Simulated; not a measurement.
# Yb2Zn2Sn2, PBE: a self-consistent calculation at fixed positions

Program: an electronic-structure code (development build), plane waves with its own PAW datasets. The cell matches entry 1527807 of the Crystallography Open Database, at 0.971 times its volume per atom.

## Input

Lengths are in Å, energies in eV and positions fractional. Keys for the starting density, mixing and convergence are left out.

```yaml
crystal:
  lattice:
    - [2.301715, 3.986685, 0.0]
    - [-2.301715, 3.986685, 0.0]
    - [0.0, 0.0, 7.402719]
  atoms:
    - { symbol: Yb, position: [0.0, 0.0, 0.25] }
    - { symbol: Yb, position: [0.0, 0.0, 0.75] }
    - { symbol: Zn, position: [0.3333, 0.3334, 0.0619] }
    - { symbol: Zn, position: [0.6666, 0.6667, 0.5619] }
    - { symbol: Sn, position: [0.3333, 0.3334, 0.4778] }
    - { symbol: Sn, position: [0.6666, 0.6667, 0.9778] }
kpoints:
  mp_grid: { grid: [5, 5, 3], shift: [0.0, 0.0, 0.0] }
magnetization:
  spin_polarized: false
scf:
  occupations: { method: fermi_dirac }
  lower_state_search: "off"
hamiltonian:
  pseudopotentials: { kind: paw }
  xc: pbe
basis:
  ecutwfc: 420
```

## Result

- Free energy: -46279.6613 eV per cell, -7713.2769 eV per atom (its zero depends on the PAW datasets)
- Energy extrapolated to zero smearing: -46279.5743 eV per cell
- Valence electrons: 100
- k-points at the start of the run: 24
- Spin: not polarised

Electrons near each atom are the smooth valence density's integral over a sphere (radii in Å: Yb 1.40, Zn 1.40, Sn 1.40). The spheres may overlap, only waves up to 11 Å⁻¹ are summed, and the values aren't ionic charges.

| Atom | Electrons |
|---|---|
| Yb 1 | 22.06 |
| Yb 2 | 22.06 |
| Zn 3 | 11.28 |
| Zn 4 | 11.28 |
| Sn 5 | 12.41 |
| Sn 6 | 12.41 |

Long-wave Fourier components of the smooth valence density, as its integral over the cell times exp(-iG·r), in electrons:

| h k l | d, Å | Re | Im |
|---|---|---|---|
| 0 1 0 | 3.987 | 18.1 | 0.01 |
| 1 0 0 | 3.987 | 18.1 | -0.01 |
| 1 1 0 | 3.987 | 18.1 | 0.00 |
| 0 0 2 | 3.701 | -4.83 | -7.88 |
| 0 1 1 | 3.510 | -8.26 | 1.25 |
| 0 1 -1 | 3.510 | 8.27 | 1.24 |
| 1 0 1 | 3.510 | -8.27 | 1.24 |
| 1 0 -1 | 3.510 | 8.26 | 1.25 |
| 1 1 1 | 3.510 | 8.27 | -1.25 |
| 1 1 -1 | 3.510 | -8.27 | -1.25 |
| 0 1 2 | 2.712 | -43.6 | 3.52 |
| 0 1 -2 | 2.712 | -43.6 | -3.51 |
| 1 0 2 | 2.712 | -43.6 | 3.51 |
| 1 0 -2 | 2.712 | -43.6 | -3.52 |

This state isn't known to be the ground state.
